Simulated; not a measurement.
# H2Mo, PBE0: a self-consistent calculation at fixed positions

Program: an electronic-structure code (development build), plane waves with its own PAW datasets. The cell is a known structure type with other elements put in, at an estimated volume. It was generated, and needn't be a real material.

## Input

Lengths are in Å, energies in eV and positions fractional. Keys for the starting density, mixing and convergence are left out.

```yaml
crystal:
  lattice:
    - [-1.588605, 1.588605, 2.122949]
    - [1.588605, -1.588605, 2.122949]
    - [1.588605, 1.588605, -2.122949]
  atoms:
    - { symbol: H, position: [0.75, 0.25, 0.5] }
    - { symbol: H, position: [0.25, 0.75, 0.5] }
    - { symbol: Mo, position: [0.0, 0.0, 0.0] }
kpoints:
  mp_grid: { grid: [4, 4, 5], shift: [0, 0, 0] }
magnetization:
  spin_polarized: false
scf:
  occupations: { method: fermi_dirac }
hamiltonian:
  pseudopotentials: { kind: paw }
  xc: pbe0
basis:
  ecutwfc: 420
```

## Result

The hybrid ran on the mesh above. Its free energy and density were then corrected to a 7×7×8 mesh, by adding the change that a PBE run showed between the two meshes.

- Free energy: -4989.0005 eV per cell, -1663.0002 eV per atom (its zero depends on the PAW datasets)
- Valence electrons: 16
- k-points at the start of the run: 27
- Spin: not polarised

Electrons near each atom are the smooth valence density's integral over a sphere (radii in Å: H 0.66, Mo 1.40). The spheres may overlap, only waves up to 11 Å⁻¹ are summed, and the values aren't ionic charges.

| Atom | Electrons |
|---|---|
| H 1 | 0.76 |
| H 2 | 0.76 |
| Mo 3 | 12.84 |

Long-wave Fourier components of the smooth valence density, as its integral over the cell times exp(-iG·r), in electrons:

| h k l | d, Å | Re | Im |
|---|---|---|---|
| 0 1 0 | 2.544 | 6.27 | 0.00 |
| 0 1 -1 | 2.544 | 6.28 | 0.00 |
| 1 0 0 | 2.544 | 6.27 | 0.00 |
| 1 0 -1 | 2.544 | 6.28 | 0.00 |
| 0 0 1 | 2.247 | 4.29 | 0.00 |
| 1 -1 0 | 2.247 | 4.33 | 0.00 |
| 1 1 -1 | 2.123 | 3.89 | 0.00 |
| 1 -1 1 | 1.589 | 3.18 | 0.00 |
| 1 -1 -1 | 1.589 | 3.18 | 0.00 |
| 0 2 -1 | 1.543 | 2.96 | 0.00 |
| 1 1 0 | 1.543 | 2.90 | 0.00 |
| 1 1 -2 | 1.543 | 2.94 | 0.00 |
| 2 0 -1 | 1.543 | 2.96 | 0.00 |
| 0 1 1 | 1.347 | 1.52 | 0.00 |

This state isn't known to be the ground state.
